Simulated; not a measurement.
# Ge2Mn6C2, r2SCAN: a self-consistent calculation at fixed positions

Program: an electronic-structure code (development build), plane waves with its own PAW datasets. The cell is a slab in vacuum. It was generated, and needn't be a real material.

## Input

Lengths are in Å, energies in eV and positions fractional. Keys for the starting density, mixing and convergence are left out.

```yaml
crystal:
  lattice:
    - [5.515121, 0.0, 0.0]
    - [-2.589354, -4.701485, 0.0]
    - [0.0, 0.0, 20.54099649]
  atoms:
    - { symbol: Ge, position: [0.174532, 0.783462, 0.42695717] }
    - { symbol: Ge, position: [0.497744, 0.465282, 0.53524769] }
    - { symbol: Mn, position: [0.673394, 0.240767, 0.4138066], spin: 0.09 }
    - { symbol: Mn, position: [0.950977, 0.468332, 0.5186487], spin: 0.09 }
    - { symbol: Mn, position: [0.015719, 0.019301, 0.54124644], spin: 0.09 }
    - { symbol: Mn, position: [0.720456, 0.760375, 0.4329108], spin: 0.09 }
    - { symbol: C, position: [0.844018, 0.123579, 0.47561395] }
    - { symbol: C, position: [0.155724, 0.807336, 0.5861934] }
    - { symbol: Mn, position: [0.487555, 0.946553, 0.53448567], spin: 0.09 }
    - { symbol: Mn, position: [0.204385, 0.306274, 0.42606981], spin: 0.09 }
kpoints:
  mp_grid: { grid: [4, 4, 1], shift: [0.0, 0.5, 0.0] }
magnetization:
  spin_polarized: true
scf:
  occupations: { method: fermi_dirac }
  lower_state_search: "off"
hamiltonian:
  pseudopotentials: { kind: paw }
  xc: r2scan
efield:
  axis: 3
  dipole_correction: true
  amplitude: -0.259
basis:
  ecutwfc: 500
```

## Result

- Free energy: -32527.5402 eV per cell, -3252.7540 eV per atom (its zero depends on the PAW datasets)
- Valence electrons: 126
- Spin: collinear
- Total spin moment of the cell: about 12.2 μB

Electrons near each atom are the smooth valence density's integral over a sphere (radii in Å: Ge 1.40, Mn 1.40, C 1.06). The spheres may overlap, only waves up to 11 Å⁻¹ are summed, and the values aren't ionic charges. The spin moments are the program's own, from other spheres that don't overlap.

| Atom | Electrons | Spin moment, μB |
|---|---|---|
| Ge 1 | 13.14 | -0.09 |
| Ge 2 | 13.05 | -0.17 |
| Mn 3 | 14.56 | -3.04 |
| Mn 4 | 14.98 | 2.57 |
| Mn 5 | 14.96 | 2.71 |
| Mn 6 | 14.64 | 3.03 |
| C 7 | 4.40 | -0.11 |
| C 8 | 3.66 | -0.56 |
| Mn 9 | 14.69 | 2.89 |
| Mn 10 | 14.43 | 3.32 |

Long-wave Fourier components of the smooth valence density, as its integral over the cell times exp(-iG·r), in electrons:

| h k l | d, Å | Re | Im |
|---|---|---|---|
| 0 0 1 | 20.541 | -116 | -13.2 |
| 0 0 2 | 10.271 | 90.4 | 21.1 |
| 0 0 3 | 6.847 | -55.2 | -20.4 |
| 0 0 4 | 5.135 | 19.6 | 10.8 |
| 1 0 0 | 4.831 | 4.75 | 2.46 |
| 1 0 1 | 4.703 | -1.92 | -2.56 |
| 1 0 -1 | 4.703 | -7.29 | -2.55 |
| 0 1 0 | 4.702 | 3.66 | -1.90 |
| 1 -1 0 | 4.683 | -1.37 | -1.79 |
| 0 1 1 | 4.583 | -6.17 | 3.73 |
| 0 1 -1 | 4.583 | -0.11 | -0.64 |
| 1 -1 1 | 4.565 | 1.39 | 2.13 |
| 1 -1 -1 | 4.565 | 0.55 | -0.18 |
| 1 0 2 | 4.372 | -0.21 | 3.29 |

This state isn't known to be the ground state.
